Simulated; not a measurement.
# ZnGd, a composed functional: a self-consistent calculation at fixed positions

Program: an electronic-structure code (development build), plane waves with its own PAW datasets. The system is an isolated atom, molecule or cluster in a periodic box.

## Input

Lengths are in Å, energies in eV and positions fractional. Keys for the starting density, mixing and convergence are left out.

```yaml
crystal:
  lattice:
    - [13.259163, 0.0, 0.0]
    - [0.0, 12.241667, 0.0]
    - [0.0, 0.0, 12.284027]
  atoms:
    - { symbol: Zn, position: [0.228745, 0.77078, 0.925013] }
    - { symbol: Gd, position: [0.473152, 0.813952, 0.851335] }
kpoints:
  mp_grid: { grid: [1, 1, 1], shift: [0.0, 0.0, 0.0] }
magnetization:
  spin_polarized: false
scf:
  occupations: { method: fermi_dirac }
  lower_state_search: "off"
hamiltonian:
  pseudopotentials: { kind: paw }
  xc: { exchange: { b88: 0.74, pbe: 0.26 }, correlation: lda }
basis:
  ecutwfc: 420
```

## Result

- Free energy: -12778.5652 eV per cell, -6389.2826 eV per atom (its zero depends on the PAW datasets)
- Energy extrapolated to zero smearing: -12778.0848 eV per cell
- Valence electrons: 30
- k-points at the start of the run: 1
- Spin: not polarised

Electrons near each atom are the smooth valence density's integral over a sphere (radii in Å: Zn 1.40, Gd 1.40). The spheres may overlap, only waves up to 11 Å⁻¹ are summed, and the values aren't ionic charges.

| Atom | Electrons |
|---|---|
| Zn 1 | 10.87 |
| Gd 2 | 15.74 |

Long-wave Fourier components of the smooth valence density, as its integral over the cell times exp(-iG·r), in electrons:

| h k l | d, Å | Re | Im |
|---|---|---|---|
| 1 0 0 | 13.259 | -15.5 | -14.5 |
| 0 0 1 | 12.284 | 20.6 | 19.1 |
| 0 1 0 | 12.242 | 8.24 | 27.4 |
| 1 0 1 | 9.011 | -0.96 | -24.2 |
| 1 0 -1 | 9.011 | -15.7 | 0.70 |
| 1 1 0 | 8.994 | 7.57 | -16.0 |
| 1 -1 0 | 8.994 | -20.0 | 10.9 |
| 0 1 1 | 8.671 | -12.2 | 24.9 |
| 0 1 -1 | 8.671 | 22.4 | 13.2 |
| 1 1 1 | 7.257 | 20.2 | -7.05 |
| 1 1 -1 | 7.257 | -4.68 | -11.2 |
| 1 -1 1 | 7.257 | -24.1 | -6.44 |
| 1 -1 -1 | 7.257 | -5.25 | 17.1 |
| 2 0 0 | 6.630 | 4.13 | 2.21 |

A later search on this cell and these settings reached a state 177 meV per atom lower, so the state above isn't the ground state.
